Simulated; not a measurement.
# GeS4SrLi2, r2SCAN: a self-consistent calculation at fixed positions

Program: an electronic-structure code (development build), plane waves with its own PAW datasets. The cell is strained, with displaced atoms. It was generated, and needn't be a real material.

## Input

Lengths are in Å, energies in eV and positions fractional. Keys for the starting density, mixing and convergence are left out.

```yaml
crystal:
  lattice:
    - [-3.309854, 3.2657, 3.877277]
    - [3.302599, -3.340676, 3.934435]
    - [3.312092, 3.342914, -3.940558]
  atoms:
    - { symbol: Ge, position: [0.534552, 0.486734, 0.012315] }
    - { symbol: S, position: [0.148142, 0.549256, 0.019546] }
    - { symbol: S, position: [0.439618, 0.438103, 0.590108] }
    - { symbol: S, position: [0.54111, 0.167756, 0.009995] }
    - { symbol: S, position: [0.869058, 0.873284, 0.398947] }
    - { symbol: Sr, position: [0.97821, 0.977894, 0.987999] }
    - { symbol: Li, position: [0.755986, 0.256493, 0.519247] }
    - { symbol: Li, position: [0.238251, 0.744342, 0.520763] }
kpoints:
  mp_grid: { grid: [4, 4, 4], shift: [0.5, 0.5, 0.5] }
magnetization:
  spin_polarized: false
scf:
  occupations: { method: fermi_dirac }
  lower_state_search: "off"
hamiltonian:
  pseudopotentials: { kind: paw }
  xc: r2scan
basis:
  ecutwfc: 500
```

## Result

- Free energy: -11902.0949 eV per cell, -1487.7619 eV per atom (its zero depends on the PAW datasets)
- Energy extrapolated to zero smearing: -11902.0949 eV per cell
- Valence electrons: 54
- k-points at the start of the run: 32
- Spin: not polarised

Electrons near each atom are the smooth valence density's integral over a sphere (radii in Å: Ge 1.40, S 1.32, Sr 1.40, Li 1.40). The spheres may overlap, only waves up to 11 Å⁻¹ are summed, and the values aren't ionic charges.

| Atom | Electrons |
|---|---|
| Ge 1 | 13.54 |
| S 2 | 5.33 |
| S 3 | 5.38 |
| S 4 | 5.67 |
| S 5 | 5.42 |
| Sr 6 | 7.96 |
| Li 7 | 2.74 |
| Li 8 | 2.74 |

Long-wave Fourier components of the smooth valence density, as its integral over the cell times exp(-iG·r), in electrons:

| h k l | d, Å | Re | Im |
|---|---|---|---|
| 0 1 -1 | 5.093 | -8.36 | -1.34 |
| 1 0 -1 | 5.052 | -7.97 | 2.46 |
| 0 1 0 | 5.043 | -8.13 | -1.03 |
| 1 0 0 | 4.998 | -7.04 | 2.61 |
| 0 0 1 | 4.676 | 15.3 | -0.89 |
| 1 -1 0 | 4.673 | 15.4 | -4.00 |
| 1 1 -1 | 3.905 | 6.65 | 0.21 |
| 1 -1 -1 | 3.307 | 8.71 | -2.78 |
| 1 -1 1 | 3.304 | 8.56 | -3.89 |
| 1 1 -2 | 3.020 | 17.0 | 10.1 |
| 0 2 -1 | 3.015 | 16.4 | -4.87 |
| 2 0 -1 | 2.979 | 17.0 | -10.4 |
| 1 1 0 | 2.976 | 17.8 | 9.56 |
| 0 1 -2 | 2.782 | -3.78 | -7.46 |

This state isn't known to be the ground state.
